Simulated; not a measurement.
# Sr2ZnN2, PBE: a self-consistent calculation at fixed positions

Program: an electronic-structure code (development build), plane waves with its own PAW datasets. The cell is strained, with displaced atoms. It was generated, and needn't be a real material.

## Input

Lengths are in Å, energies in eV and positions fractional. Keys for the starting density, mixing and convergence are left out.

```yaml
crystal:
  lattice:
    - [0.036828, 3.77577, -0.071608]
    - [3.83136, 0.036828, 0.011163]
    - [1.915374, 2.026379, -6.457384]
  atoms:
    - { symbol: Sr, position: [0.343333, 0.344531, 0.325449] }
    - { symbol: Sr, position: [0.631608, 0.650336, 0.67963] }
    - { symbol: Zn, position: [0.003757, 0.988049, 0.019574] }
    - { symbol: "N", position: [0.140409, 0.148601, 0.71143] }
    - { symbol: "N", position: [0.835744, 0.853888, 0.293496] }
kpoints:
  mp_grid: { grid: [5, 5, 3], shift: [0.0, 0.5, 0.0] }
magnetization:
  spin_polarized: false
scf:
  occupations: { method: fermi_dirac }
  lower_state_search: "off"
hamiltonian:
  pseudopotentials: { kind: paw }
  xc: pbe
basis:
  ecutwfc: 420
```

## Result

- Free energy: -11177.9869 eV per cell, -2235.5974 eV per atom (its zero depends on the PAW datasets)
- Energy extrapolated to zero smearing: -11177.9860 eV per cell
- Valence electrons: 42
- k-points at the start of the run: 38
- Spin: not polarised

Electrons near each atom are the smooth valence density's integral over a sphere (radii in Å: Sr 1.40, Zn 1.40, N 1.02). The spheres may overlap, only waves up to 11 Å⁻¹ are summed, and the values aren't ionic charges.

| Atom | Electrons |
|---|---|
| Sr 1 | 8.15 |
| Sr 2 | 8.16 |
| Zn 3 | 11.93 |
| N 4 | 4.71 |
| N 5 | 4.85 |

Long-wave Fourier components of the smooth valence density, as the integral over the cell of the density times exp(-iG·r), in electrons:

| h k l | d, Å | Re | Im |
|---|---|---|---|
| 0 0 1 | 6.424 | 1.11 | -1.15 |
| 0 1 0 | 3.678 | 7.59 | 0.56 |
| 0 1 1 | 3.665 | 8.79 | -0.56 |
| 1 0 1 | 3.658 | 9.45 | -1.35 |
| 1 0 0 | 3.584 | 6.88 | -0.41 |
| 0 0 2 | 3.212 | -4.50 | -1.72 |
| 1 0 2 | 2.886 | 10.7 | -2.04 |
| 0 1 -1 | 2.864 | 10.5 | 1.85 |
| 0 1 2 | 2.846 | 10.7 | -1.29 |
| 1 0 -1 | 2.780 | 10.2 | 1.04 |
| 1 1 1 | 2.715 | 22.3 | 0.39 |
| 1 -1 0 | 2.662 | 21.9 | 0.23 |
| 1 1 2 | 2.521 | 1.90 | -1.80 |
| 1 -1 1 | 2.487 | 2.41 | -1.93 |

This state isn't known to be the ground state.
